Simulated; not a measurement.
# Ca2Au2Bi2, a composed functional: a self-consistent calculation at fixed positions

Program: an electronic-structure code (development build), plane waves with its own PAW datasets. The cell is strained, with displaced atoms. It was generated, and needn't be a real material.

## Input

Lengths are in Å, energies in eV and positions fractional. Keys for the starting density, mixing and convergence are left out.

```yaml
crystal:
  lattice:
    - [-6.838987, 3.395544, 3.540227]
    - [3.303465, 0.04493, 3.263239]
    - [3.400559, 3.409839, -0.052165]
  atoms:
    - { symbol: Ca, position: [0.017962, 0.038338, 0.995223] }
    - { symbol: Ca, position: [0.539562, 0.48645, 0.532001] }
    - { symbol: Au, position: [0.102054, 0.335085, 0.379679] }
    - { symbol: Au, position: [0.617429, 0.887144, 0.878676] }
    - { symbol: Bi, position: [0.258267, 0.701311, 0.751873] }
    - { symbol: Bi, position: [0.76336, 0.291345, 0.24301] }
kpoints:
  mp_grid: { grid: [3, 5, 5], shift: [0.0, 0.0, 0.5] }
magnetization:
  spin_polarized: false
scf:
  occupations: { method: fermi_dirac }
  lower_state_search: "off"
hamiltonian:
  pseudopotentials: { kind: paw }
  xc: { exchange: r2scan, correlation: pbesol }
basis:
  ecutwfc: 500
```

## Result

- Free energy: -54860.3045 eV per cell, -9143.3841 eV per atom (its zero depends on the PAW datasets)
- Energy extrapolated to zero smearing: -54860.2976 eV per cell
- Valence electrons: 88
- k-points at the start of the run: 38
- Spin: not polarised

Electrons near each atom are the smooth valence density's integral over a sphere (radii in Å: Ca 1.40, Au 1.40, Bi 1.40). The spheres may overlap, only waves up to 11 Å⁻¹ are summed, and the values aren't ionic charges.

| Atom | Electrons |
|---|---|
| Ca 1 | 8.58 |
| Ca 2 | 8.58 |
| Au 3 | 18.03 |
| Au 4 | 18.03 |
| Bi 5 | 12.96 |
| Bi 6 | 13.03 |

Long-wave Fourier components of the smooth valence density, as the integral over the cell of the density times exp(-iG·r), in electrons:

| h k l | d, Å | Re | Im |
|---|---|---|---|
| 1 0 0 | 7.945 | 1.74 | 2.45 |
| 0 0 1 | 4.095 | 0.67 | 1.69 |
| 1 -1 -1 | 4.039 | 2.51 | 3.30 |
| 2 0 0 | 3.973 | -2.05 | -30.1 |
| 0 1 0 | 3.966 | -2.21 | -5.37 |
| 1 0 -1 | 3.948 | -10.1 | 28.7 |
| 0 1 1 | 3.867 | -7.79 | 24.9 |
| 1 -1 0 | 3.799 | -6.31 | 28.2 |
| 1 0 1 | 3.394 | 3.73 | -5.98 |
| 2 -1 -1 | 3.383 | 3.40 | -8.81 |
| 1 1 0 | 3.342 | 3.93 | -8.44 |
| 2 0 -1 | 3.156 | -3.03 | 1.70 |
| 1 1 1 | 3.099 | -8.43 | 3.33 |
| 2 -1 0 | 3.061 | 6.21 | 1.57 |

This state isn't known to be the ground state.
